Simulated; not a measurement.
# Rb2O2C, PBE: a self-consistent calculation at fixed positions

Program: an electronic-structure code (development build), plane waves with its own PAW datasets. The cell is a crystal's, with a point defect. It was generated, and needn't be a real material.

## Input

Lengths are in Å, energies in eV and positions fractional. Keys for the starting density, mixing and convergence are left out.

```yaml
crystal:
  lattice:
    - [-2.340872, 3.743543, 3.137025]
    - [4.402482, -0.057091, -0.128575]
    - [2.244724, 3.652259, -3.096591]
  atoms:
    - { symbol: Rb, position: [0.260835, 0.023684, 0.248586] }
    - { symbol: Rb, position: [0.739645, 0.97573, 0.74968] }
    - { symbol: O, position: [0.341414, 0.373266, 0.642776] }
    - { symbol: O, position: [0.663848, 0.637014, 0.351628] }
    - { symbol: C, position: [0.195596, 0.605231, 0.91971] }
kpoints:
  mp_grid: { grid: [4, 5, 4], shift: [0.0, 0.0, 0.5] }
magnetization:
  spin_polarized: false
scf:
  occupations: { method: methfessel_paxton, width: 0.0179 }
  lower_state_search: "off"
hamiltonian:
  pseudopotentials: { kind: paw }
  xc: pbe
basis:
  ecutwfc: 420
```

## Result

- Free energy: -7910.7545 eV per cell, -1582.1509 eV per atom (its zero depends on the PAW datasets)
- Energy extrapolated to zero smearing: -7910.7545 eV per cell
- Valence electrons: 34
- k-points at the start of the run: 40
- Spin: not polarised

Electrons near each atom are the smooth valence density's integral over a sphere (radii in Å: Rb 1.40, O 0.95, C 1.06). The spheres may overlap, only waves up to 11 Å⁻¹ are summed, and the values aren't ionic charges.

| Atom | Electrons |
|---|---|
| Rb 1 | 7.53 |
| Rb 2 | 7.52 |
| O 3 | 5.29 |
| O 4 | 5.35 |
| C 5 | 3.06 |

Long-wave Fourier components of the smooth valence density, as its integral over the cell times exp(-iG·r), in electrons:

| h k l | d, Å | Re | Im |
|---|---|---|---|
| 1 0 0 | 4.727 | -5.50 | -2.85 |
| 0 0 1 | 4.681 | -3.80 | 1.34 |
| 1 -1 0 | 3.821 | 8.43 | 1.68 |
| 0 1 1 | 3.737 | 5.69 | 0.29 |
| 1 0 1 | 3.697 | 1.30 | -1.80 |
| 1 -1 -1 | 3.670 | 4.60 | 2.37 |
| 0 1 0 | 3.470 | 1.28 | 1.85 |
| 1 0 -1 | 3.048 | 4.86 | -2.31 |
| 2 -1 0 | 2.641 | -9.37 | 1.88 |
| 0 1 2 | 2.570 | -12.3 | -0.67 |
| 1 -1 1 | 2.549 | -13.9 | -0.04 |
| 1 1 1 | 2.512 | -11.0 | 1.72 |
| 2 -1 -1 | 2.451 | -2.83 | 1.26 |
| 1 -1 -2 | 2.416 | -3.76 | 1.63 |

This state isn't known to be the ground state.
